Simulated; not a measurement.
# HgSc, PBEsol: a self-consistent calculation at fixed positions

Program: an electronic-structure code (development build), plane waves with its own PAW datasets. The cell is a known structure type with other elements put in, then strained and with its atoms displaced. It was generated, and needn't be a real material.

## Input

Lengths are in Å, energies in eV and positions fractional. Keys for the starting density, mixing and convergence are left out.

```yaml
crystal:
  lattice:
    - [3.512236, -0.017867, 0.006462]
    - [-0.017867, 3.435197, -0.070194]
    - [0.006462, -0.070194, 3.505655]
  atoms:
    - { symbol: Hg, position: [0.009965, 0.945521, 0.002821] }
    - { symbol: Sc, position: [0.509224, 0.55551, 0.533023] }
kpoints:
  mp_grid: { grid: [5, 5, 5], shift: [0.5, 0.0, 0.5] }
magnetization:
  spin_polarized: false
scf:
  occupations: { method: fermi_dirac }
  lower_state_search: "off"
hamiltonian:
  pseudopotentials: { kind: paw }
  xc: pbesol
basis:
  ecutwfc: 420
```

## Result

- Free energy: -15780.2757 eV per cell, -7890.1378 eV per atom (its zero depends on the PAW datasets)
- Energy extrapolated to zero smearing: -15780.2495 eV per cell
- Valence electrons: 31
- k-points at the start of the run: 63
- Spin: not polarised

Electrons near each atom are the smooth valence density's integral over a sphere (radii in Å: Hg 1.40, Sc 1.40). The spheres may overlap, only waves up to 11 Å⁻¹ are summed, and the values aren't ionic charges.

| Atom | Electrons |
|---|---|
| Hg 1 | 18.77 |
| Sc 2 | 9.53 |

Long-wave Fourier components of the smooth valence density, as its integral over the cell times exp(-iG·r), in electrons:

| h k l | d, Å | Re | Im |
|---|---|---|---|
| 1 0 0 | 3.512 | 6.93 | -0.47 |
| 0 0 1 | 3.503 | 7.09 | 1.23 |
| 0 1 0 | 3.433 | 6.49 | 7.09 |
| 0 1 -1 | 2.503 | 15.0 | 2.93 |
| 1 0 1 | 2.485 | 15.4 | -2.20 |
| 1 0 -1 | 2.476 | 15.4 | 0.31 |
| 1 -1 0 | 2.468 | 14.4 | -2.55 |
| 1 1 0 | 2.443 | 14.5 | 0.77 |
| 0 1 1 | 2.404 | 13.7 | 0.51 |
| 1 -1 1 | 2.048 | 3.00 | -3.62 |
| 1 1 -1 | 2.029 | 3.36 | 3.13 |
| 1 -1 -1 | 1.988 | 3.41 | -4.82 |
| 1 1 1 | 1.979 | 3.93 | 4.30 |
| 2 0 0 | 1.756 | 9.37 | -1.15 |

This state isn't known to be the ground state.
